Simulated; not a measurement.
# Mn2Rb2S4, PBE: a self-consistent calculation at fixed positions

Program: an electronic-structure code (development build), plane waves with its own PAW datasets. The cell is a known structure type with other elements put in, at an estimated volume. It was generated, and needn't be a real material.

## Input

Lengths are in Å, energies in eV and positions fractional. Keys for the starting density, mixing and convergence are left out.

```yaml
crystal:
  lattice:
    - [3.56977502, 5.76953947, 0.0]
    - [3.56977502, -5.76953947, 0.0]
    - [2.03943489, 0.0, -4.9974971]
  symmetry: { detect: false, time_reversal: true }
  atoms:
    - { symbol: Mn, position: [0.0, 0.0, 0.75], spin: 4.5 }
    - { symbol: Mn, position: [0.0, 0.0, 0.25], spin: 4.5 }
    - { symbol: Rb, position: [0.354, 0.646, 0.75] }
    - { symbol: Rb, position: [0.646, 0.354, 0.25] }
    - { symbol: S, position: [0.299, 0.079, 0.93] }
    - { symbol: S, position: [0.921, 0.701, 0.57] }
    - { symbol: S, position: [0.701, 0.921, 0.07] }
    - { symbol: S, position: [0.079, 0.299, 0.43] }
kpoints:
  mp_grid: { grid: [3, 3, 4], shift: [0.0, 0.0, 0.0] }
magnetization:
  spin_polarized: true
  magnetic_field: 17.55
scf:
  occupations: { method: fermi_dirac }
  lower_state_search: standard
hamiltonian:
  pseudopotentials: { kind: paw }
  xc: pbe
basis:
  ecutwfc: 420
```

## Result

- Free energy: -17947.6997 eV per cell, -2243.4625 eV per atom (its zero depends on the PAW datasets)
- Energy extrapolated to zero smearing: -17947.5832 eV per cell
- Valence electrons: 72
- k-points at the start of the run: 19
- Spin: collinear
- Total spin moment of the cell: about 0.0 μB

Electrons near each atom are the smooth valence density's integral over a sphere (radii in Å: Mn 1.40, Rb 1.40, S 1.32). The spheres may overlap, only waves up to 11 Å⁻¹ are summed, and the values aren't ionic charges. The spin moments are the program's own, from other spheres that don't overlap.

| Atom | Electrons | Spin moment, μB |
|---|---|---|
| Mn 1 | 14.92 | -2.38 |
| Mn 2 | 14.92 | 2.40 |
| Rb 3 | 7.46 | 0.00 |
| Rb 4 | 7.46 | 0.00 |
| S 5 | 5.41 | 0.00 |
| S 6 | 5.41 | 0.00 |
| S 7 | 5.41 | 0.00 |
| S 8 | 5.41 | 0.00 |

Long-wave Fourier components of the smooth valence density, as its integral over the cell times exp(-iG·r), in electrons:

| h k l | d, Å | Re | Im |
|---|---|---|---|
| 1 -1 0 | 5.769 | 26.7 | 0.00 |
| 0 1 0 | 5.736 | 23.8 | 0.00 |
| 1 0 0 | 5.736 | 23.8 | 0.00 |
| 0 1 1 | 4.585 | -2.26 | 0.00 |
| 1 0 1 | 4.585 | 2.26 | 0.00 |
| 1 -1 1 | 3.777 | -4.23 | 0.00 |
| 1 -1 -1 | 3.777 | 4.23 | 0.00 |
| 1 -2 0 | 3.325 | 28.3 | 0.00 |
| 2 -1 0 | 3.325 | 28.3 | 0.00 |
| 1 1 0 | 3.305 | 22.5 | 0.00 |
| 0 1 -1 | 3.274 | 15.1 | 0.00 |
| 1 0 -1 | 3.274 | -15.1 | 0.00 |
| 1 -2 -1 | 3.048 | 3.24 | 0.00 |
| 2 -1 1 | 3.048 | -3.24 | 0.00 |

This state isn't known to be the ground state.
